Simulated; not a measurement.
# Sb2I6, HSE06: a self-consistent calculation at fixed positions

Program: an electronic-structure code (development build), plane waves with its own PAW datasets. The cell is strained, with displaced atoms. It was generated, and needn't be a real material.

## Input

Lengths are in Å, energies in eV and positions fractional. Keys for the starting density, mixing and convergence are left out.

```yaml
crystal:
  lattice:
    - [3.667343, 5.960431, 0.196098]
    - [-3.856343, 6.06955, 0.211186]
    - [0.048948, -3.790985, 6.894217]
  atoms:
    - { symbol: Sb, position: [0.187988, 0.208986, 0.56315] }
    - { symbol: Sb, position: [0.750778, 0.856303, 0.435576] }
    - { symbol: I, position: [0.416539, 0.062816, 0.233094] }
    - { symbol: I, position: [0.706167, 0.431557, 0.235761] }
    - { symbol: I, position: [0.092876, 0.705192, 0.234145] }
    - { symbol: I, position: [0.594856, 0.920528, 0.786037] }
    - { symbol: I, position: [0.256707, 0.539724, 0.724262] }
    - { symbol: I, position: [0.938254, 0.25473, 0.783358] }
kpoints:
  mp_grid: { grid: [2, 2, 2], shift: [0, 0, 0] }
magnetization:
  spin_polarized: false
scf:
  occupations: { method: fermi_dirac, width: 0.0412 }
hamiltonian:
  pseudopotentials: { kind: paw }
  xc: hse06
basis:
  ecutwfc: 420
```

## Result

The hybrid ran on the mesh above. Its free energy and density were then corrected to a 3×3×3 mesh, by adding the change that a PBE run showed between the two meshes.

- Free energy: -58083.3796 eV per cell, -7260.4224 eV per atom (its zero depends on the PAW datasets)
- Valence electrons: 132
- k-points at the start of the run: 8
- Spin: not polarised

Electrons near each atom are the smooth valence density's integral over a sphere (radii in Å: Sb 1.40, I 1.40). The spheres may overlap, only waves up to 11 Å⁻¹ are summed, and the values aren't ionic charges.

| Atom | Electrons |
|---|---|
| Sb 1 | 13.10 |
| Sb 2 | 12.97 |
| I 3 | 15.20 |
| I 4 | 15.05 |
| I 5 | 15.08 |
| I 6 | 15.06 |
| I 7 | 15.25 |
| I 8 | 15.10 |

Long-wave Fourier components of the smooth valence density, as its integral over the cell times exp(-iG·r), in electrons:

| h k l | d, Å | Re | Im |
|---|---|---|---|
| 0 0 1 | 7.019 | -15.7 | -0.85 |
| 0 1 0 | 6.243 | 5.39 | -3.93 |
| 1 0 0 | 6.080 | 1.37 | -1.16 |
| 1 1 -1 | 5.677 | 9.75 | -0.23 |
| 0 1 -1 | 5.418 | -19.5 | 0.05 |
| 1 1 0 | 5.367 | -24.8 | 2.81 |
| 1 0 -1 | 5.325 | -13.3 | -2.60 |
| 0 1 1 | 4.157 | 8.43 | 0.53 |
| 1 0 1 | 4.102 | 3.79 | 9.64 |
| 1 1 -2 | 3.837 | -6.20 | 1.89 |
| 1 -1 0 | 3.760 | -12.6 | 11.8 |
| 1 2 -1 | 3.578 | -13.4 | -9.87 |
| 1 1 1 | 3.558 | 15.9 | -7.27 |
| 0 0 2 | 3.509 | -51.3 | -0.56 |

This state isn't known to be the ground state.
